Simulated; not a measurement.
# RbZn4As3, PBE: a self-consistent calculation at fixed positions

Program: an electronic-structure code (development build), plane waves with its own PAW datasets. The cell matches entry 4326074 of the Crystallography Open Database, at 1.016 times its volume per atom.

## Input

Lengths are in Å, energies in eV and positions fractional. Keys for the starting density, mixing and convergence are left out.

```yaml
crystal:
  lattice:
    - [4.194014, 0.0, 0.0]
    - [0.0, 4.194014, 0.0]
    - [0.0, 0.0, 10.411137]
  atoms:
    - { symbol: Rb, position: [0.0, 0.0, 0.5] }
    - { symbol: Zn, position: [0.0, 0.5, 0.15912] }
    - { symbol: Zn, position: [0.5, 0.0, 0.15912] }
    - { symbol: Zn, position: [0.0, 0.5, 0.84088] }
    - { symbol: Zn, position: [0.5, 0.0, 0.84088] }
    - { symbol: As, position: [0.5, 0.5, 0.29233] }
    - { symbol: As, position: [0.5, 0.5, 0.70767] }
    - { symbol: As, position: [0.0, 0.0, 0.0] }
kpoints:
  mp_grid: { grid: [4, 4, 2], shift: [0.0, 0.0, 0.0] }
magnetization:
  spin_polarized: false
scf:
  occupations: { method: fermi_dirac, width: 0.0259 }
  lower_state_search: "off"
hamiltonian:
  pseudopotentials: { kind: paw }
  xc: pbe
basis:
  ecutwfc: 420
```

## Result

- Free energy: -31113.9992 eV per cell, -3889.2499 eV per atom (its zero depends on the PAW datasets)
- Energy extrapolated to zero smearing: -31113.9963 eV per cell
- Valence electrons: 102
- k-points at the start of the run: 12
- Spin: not polarised

Electrons near each atom are the smooth valence density's integral over a sphere (radii in Å: Rb 1.40, Zn 1.40, As 1.40). The spheres may overlap, only waves up to 11 Å⁻¹ are summed, and the values aren't ionic charges.

| Atom | Electrons |
|---|---|
| Rb 1 | 7.50 |
| Zn 2 | 11.26 |
| Zn 3 | 11.26 |
| Zn 4 | 11.26 |
| Zn 5 | 11.26 |
| As 6 | 14.19 |
| As 7 | 14.19 |
| As 8 | 14.23 |

Long-wave Fourier components of the smooth valence density, as its integral over the cell times exp(-iG·r), in electrons:

| h k l | d, Å | Re | Im |
|---|---|---|---|
| 0 0 1 | 10.411 | 23.6 | 0.00 |
| 0 0 2 | 5.206 | -20.2 | 0.00 |
| 0 1 0 | 4.194 | -6.43 | 0.00 |
| 1 0 0 | 4.194 | -6.43 | 0.00 |
| 0 1 1 | 3.890 | 12.4 | 0.00 |
| 0 1 -1 | 3.890 | 12.4 | 0.00 |
| 1 0 1 | 3.890 | 12.4 | 0.00 |
| 1 0 -1 | 3.890 | 12.4 | 0.00 |
| 0 0 3 | 3.470 | -13.9 | 0.00 |
| 0 1 2 | 3.266 | 33.6 | 0.00 |
| 0 1 -2 | 3.266 | 33.6 | 0.00 |
| 1 0 2 | 3.266 | 33.6 | 0.00 |
| 1 0 -2 | 3.266 | 33.6 | 0.00 |
| 1 1 0 | 2.966 | 0.74 | 0.00 |

This state isn't known to be the ground state.
